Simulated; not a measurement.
# Eu2Se8K2P2, a composed functional: a self-consistent calculation at fixed positions

Program: an electronic-structure code (development build), plane waves with its own PAW datasets. The cell is strained, with displaced atoms. It was generated, and needn't be a real material.

## Input

Lengths are in Å, energies in eV and positions fractional. Keys for the starting density, mixing and convergence are left out.

```yaml
crystal:
  lattice:
    - [6.73758, 0.054479, 0.028308]
    - [0.055316, 7.119987, 0.013953]
    - [-2.66662, -0.004556, 8.672554]
  atoms:
    - { symbol: Eu, position: [0.727056, 0.249094, 0.555247] }
    - { symbol: Eu, position: [0.268339, 0.734414, 0.44287] }
    - { symbol: Se, position: [0.118364, 0.234998, 0.848928] }
    - { symbol: Se, position: [0.908015, 0.738539, 0.163469] }
    - { symbol: Se, position: [0.134453, 0.243808, 0.433729] }
    - { symbol: Se, position: [0.872453, 0.757816, 0.556945] }
    - { symbol: Se, position: [0.493424, 0.968409, 0.253763] }
    - { symbol: Se, position: [0.500648, 0.504395, 0.751425] }
    - { symbol: Se, position: [0.480861, 0.985305, 0.733153] }
    - { symbol: Se, position: [0.498603, 0.463023, 0.263749] }
    - { symbol: K, position: [0.776601, 0.256872, 0.069341] }
    - { symbol: K, position: [0.237338, 0.754204, 0.951424] }
    - { symbol: P, position: [0.285469, 0.236489, 0.68891] }
    - { symbol: P, position: [0.714329, 0.726081, 0.292475] }
kpoints:
  mp_grid: { grid: [3, 3, 2], shift: [0.0, 0.5, 0.0] }
magnetization:
  spin_polarized: false
scf:
  occupations: { method: fermi_dirac, width: 0.0704 }
  lower_state_search: "off"
hamiltonian:
  pseudopotentials: { kind: paw }
  xc: { exchange: rpbe, correlation: pbe }
basis:
  ecutwfc: 420
```

## Result

- Free energy: -65956.0244 eV per cell, -4711.1446 eV per atom (its zero depends on the PAW datasets)
- Energy extrapolated to zero smearing: -65955.7293 eV per cell
- Valence electrons: 190
- k-points at the start of the run: 10
- Spin: not polarised

Electrons near each atom are the smooth valence density's integral over a sphere (radii in Å: Eu 1.40, Se 1.40, K 1.40, P 1.39). The spheres may overlap, only waves up to 11 Å⁻¹ are summed, and the values aren't ionic charges.

| Atom | Electrons |
|---|---|
| Eu 1 | 14.67 |
| Eu 2 | 14.70 |
| Se 3 | 15.25 |
| Se 4 | 15.39 |
| Se 5 | 15.08 |
| Se 6 | 15.02 |
| Se 7 | 15.14 |
| Se 8 | 15.02 |
| Se 9 | 15.17 |
| Se 10 | 15.06 |
| K 11 | 7.81 |
| K 12 | 7.83 |
| P 13 | 5.17 |
| P 14 | 5.21 |

Long-wave Fourier components of the smooth valence density, as its integral over the cell times exp(-iG·r), in electrons:

| h k l | d, Å | Re | Im |
|---|---|---|---|
| 0 0 1 | 8.684 | -31.4 | -2.79 |
| 0 1 0 | 7.119 | -0.12 | 1.24 |
| 1 0 0 | 6.448 | -19.2 | -4.93 |
| 1 0 -1 | 6.090 | -7.37 | 1.04 |
| 0 1 1 | 5.516 | 21.2 | 2.83 |
| 0 1 -1 | 5.495 | -22.3 | -3.48 |
| 1 1 0 | 4.818 | -1.92 | -2.83 |
| 1 -1 0 | 4.741 | 4.23 | -3.76 |
| 1 1 -1 | 4.657 | -11.6 | -4.16 |
| 1 -1 -1 | 4.599 | 8.73 | -3.44 |
| 1 0 1 | 4.580 | 11.2 | -3.40 |
| 0 0 2 | 4.342 | -19.9 | 0.74 |
| 1 0 -2 | 4.211 | 6.94 | 1.40 |
| 1 1 1 | 3.876 | 10.1 | -2.94 |

This state isn't known to be the ground state.
